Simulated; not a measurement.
# Ba2Ir2O6, PBE: a self-consistent calculation at fixed positions

Program: an electronic-structure code (development build), plane waves with its own PAW datasets. The cell is strained, with displaced atoms. It was generated, and needn't be a real material.

## Input

Lengths are in Å, energies in eV and positions fractional. Keys for the starting density, mixing and convergence are left out.

```yaml
crystal:
  lattice:
    - [4.157555, 0.051919, -4.195763]
    - [0.038978, 3.938379, -0.012942]
    - [4.03669, 0.026036, 4.074899]
  atoms:
    - { symbol: Ba, position: [0.992806, 0.487503, 0.487489] }
    - { symbol: Ba, position: [0.498225, 0.519607, 0.006498] }
    - { symbol: Ir, position: [0.995103, 0.990192, 0.009877] }
    - { symbol: Ir, position: [0.502263, 0.012851, 0.492891] }
    - { symbol: O, position: [0.008119, 0.48815, 0.998733] }
    - { symbol: O, position: [0.481124, 0.484363, 0.504688] }
    - { symbol: O, position: [0.254081, 0.98859, 0.250164] }
    - { symbol: O, position: [0.754512, 0.006291, 0.750629] }
    - { symbol: O, position: [0.24962, 0.003218, 0.757057] }
    - { symbol: O, position: [0.74646, 0.988396, 0.259807] }
kpoints:
  mp_grid: { grid: [3, 5, 3], shift: [0.5, 0.0, 0.0] }
magnetization:
  spin_polarized: false
scf:
  occupations: { method: fermi_dirac }
  lower_state_search: "off"
hamiltonian:
  pseudopotentials: { kind: paw }
  xc: pbe
basis:
  ecutwfc: 420
```

## Result

- Free energy: -39173.9258 eV per cell, -3917.3926 eV per atom (its zero depends on the PAW datasets)
- Energy extrapolated to zero smearing: -39173.7836 eV per cell
- Valence electrons: 90
- k-points at the start of the run: 23
- Spin: not polarised

Electrons near each atom are the smooth valence density's integral over a sphere (radii in Å: Ba 1.40, Ir 1.40, O 0.95). The spheres may overlap, only waves up to 11 Å⁻¹ are summed, and the values aren't ionic charges.

| Atom | Electrons |
|---|---|
| Ba 1 | 7.42 |
| Ba 2 | 7.42 |
| Ir 3 | 16.27 |
| Ir 4 | 16.39 |
| O 5 | 5.73 |
| O 6 | 5.76 |
| O 7 | 5.70 |
| O 8 | 5.67 |
| O 9 | 5.64 |
| O 10 | 5.72 |

Long-wave Fourier components of the smooth valence density, as its integral over the cell times exp(-iG·r), in electrons:

| h k l | d, Å | Re | Im |
|---|---|---|---|
| 1 0 0 | 5.906 | -0.07 | -0.09 |
| 0 0 1 | 5.735 | -0.06 | -2.11 |
| 1 0 -1 | 4.134 | 24.0 | -0.15 |
| 1 0 1 | 4.095 | 24.1 | -0.40 |
| 0 1 0 | 3.938 | 24.0 | -0.43 |
| 1 1 0 | 3.304 | -0.09 | 1.91 |
| 0 1 1 | 3.260 | 0.92 | 1.58 |
| 1 -1 0 | 3.249 | -0.15 | 0.36 |
| 0 1 -1 | 3.232 | -1.04 | 3.13 |
| 2 0 0 | 2.953 | 16.8 | 1.56 |
| 0 0 2 | 2.868 | 16.0 | 0.69 |
| 1 1 1 | 2.866 | 16.2 | -0.99 |
| 1 1 -1 | 2.860 | 16.1 | -1.94 |
| 1 -1 -1 | 2.843 | 16.0 | 0.35 |

This state isn't known to be the ground state.
